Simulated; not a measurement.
# B4I2Fe10, r2SCAN: a self-consistent calculation at fixed positions

Program: an electronic-structure code (development build), plane waves with its own PAW datasets. The cell is a known structure type with other elements put in, at an estimated volume. It was generated, and needn't be a real material.

## Input

Lengths are in Å, energies in eV and positions fractional. Keys for the starting density, mixing and convergence are left out.

```yaml
crystal:
  lattice:
    - [0.0, 5.905613, 0.0]
    - [5.905613, 0.0, 0.0]
    - [2.952806, 2.952806, -5.565194]
  atoms:
    - { symbol: B, position: [0.875, 0.375, 0.0] }
    - { symbol: B, position: [0.375, 0.125, 0.0] }
    - { symbol: B, position: [0.125, 0.625, 0.0] }
    - { symbol: B, position: [0.625, 0.875, 0.0] }
    - { symbol: I, position: [0.25, 0.25, 0.5] }
    - { symbol: I, position: [0.75, 0.75, 0.5] }
    - { symbol: Fe, position: [0.0, 0.0, 0.0] }
    - { symbol: Fe, position: [0.5, 0.5, 0.0] }
    - { symbol: Fe, position: [0.809, 0.309, 0.72] }
    - { symbol: Fe, position: [0.309, 0.471, 0.72] }
    - { symbol: Fe, position: [0.471, 0.971, 0.72] }
    - { symbol: Fe, position: [0.971, 0.809, 0.72] }
    - { symbol: Fe, position: [0.691, 0.529, 0.28] }
    - { symbol: Fe, position: [0.191, 0.691, 0.28] }
    - { symbol: Fe, position: [0.029, 0.191, 0.28] }
    - { symbol: Fe, position: [0.529, 0.029, 0.28] }
kpoints:
  mp_grid: { grid: [4, 4, 3], shift: [0.0, 0.0, 0.0] }
magnetization:
  spin_polarized: false
scf:
  occupations: { method: fermi_dirac }
  lower_state_search: "off"
hamiltonian:
  pseudopotentials: { kind: paw }
  xc: r2scan
basis:
  ecutwfc: 500
```

## Result

- Free energy: -60524.7189 eV per cell, -3782.7949 eV per atom (its zero depends on the PAW datasets)
- Energy extrapolated to zero smearing: -60524.2457 eV per cell
- Valence electrons: 206
- k-points at the start of the run: 17
- Spin: not polarised

Electrons near each atom are the smooth valence density's integral over a sphere (radii in Å: B 1.15, I 1.40, Fe 1.40). The spheres may overlap, only waves up to 11 Å⁻¹ are summed, and the values aren't ionic charges.

| Atom | Electrons |
|---|---|
| B 1 | 2.67 |
| B 2 | 2.67 |
| B 3 | 2.67 |
| B 4 | 2.67 |
| I 5 | 15.57 |
| I 6 | 15.57 |
| Fe 7 | 15.90 |
| Fe 8 | 15.90 |
| Fe 9 | 15.84 |
| Fe 10 | 15.84 |
| Fe 11 | 15.84 |
| Fe 12 | 15.84 |
| Fe 13 | 15.84 |
| Fe 14 | 15.84 |
| Fe 15 | 15.84 |
| Fe 16 | 15.84 |

Long-wave Fourier components of the smooth valence density, as its integral over the cell times exp(-iG·r), in electrons:

| h k l | d, Å | Re | Im |
|---|---|---|---|
| 0 0 1 | 5.565 | -11.5 | 0.00 |
| 1 1 1 | 4.176 | 22.4 | 0.00 |
| 1 -1 0 | 4.176 | 22.4 | 0.00 |
| 1 1 2 | 3.340 | 3.80 | 0.00 |
| 1 1 0 | 3.340 | 3.80 | 0.00 |
| 1 -1 1 | 3.340 | 3.80 | 0.00 |
| 1 -1 -1 | 3.340 | 3.80 | 0.00 |
| 0 2 1 | 2.953 | -5.43 | 0.00 |
| 2 0 1 | 2.953 | -5.43 | 0.00 |
| 0 0 2 | 2.783 | -36.4 | 0.00 |
| 0 2 0 | 2.608 | 11.5 | 0.00 |
| 2 0 0 | 2.608 | 11.5 | 0.00 |
| 0 2 2 | 2.608 | 11.5 | 0.00 |
| 2 0 2 | 2.608 | 11.5 | 0.00 |

This state isn't known to be the ground state.
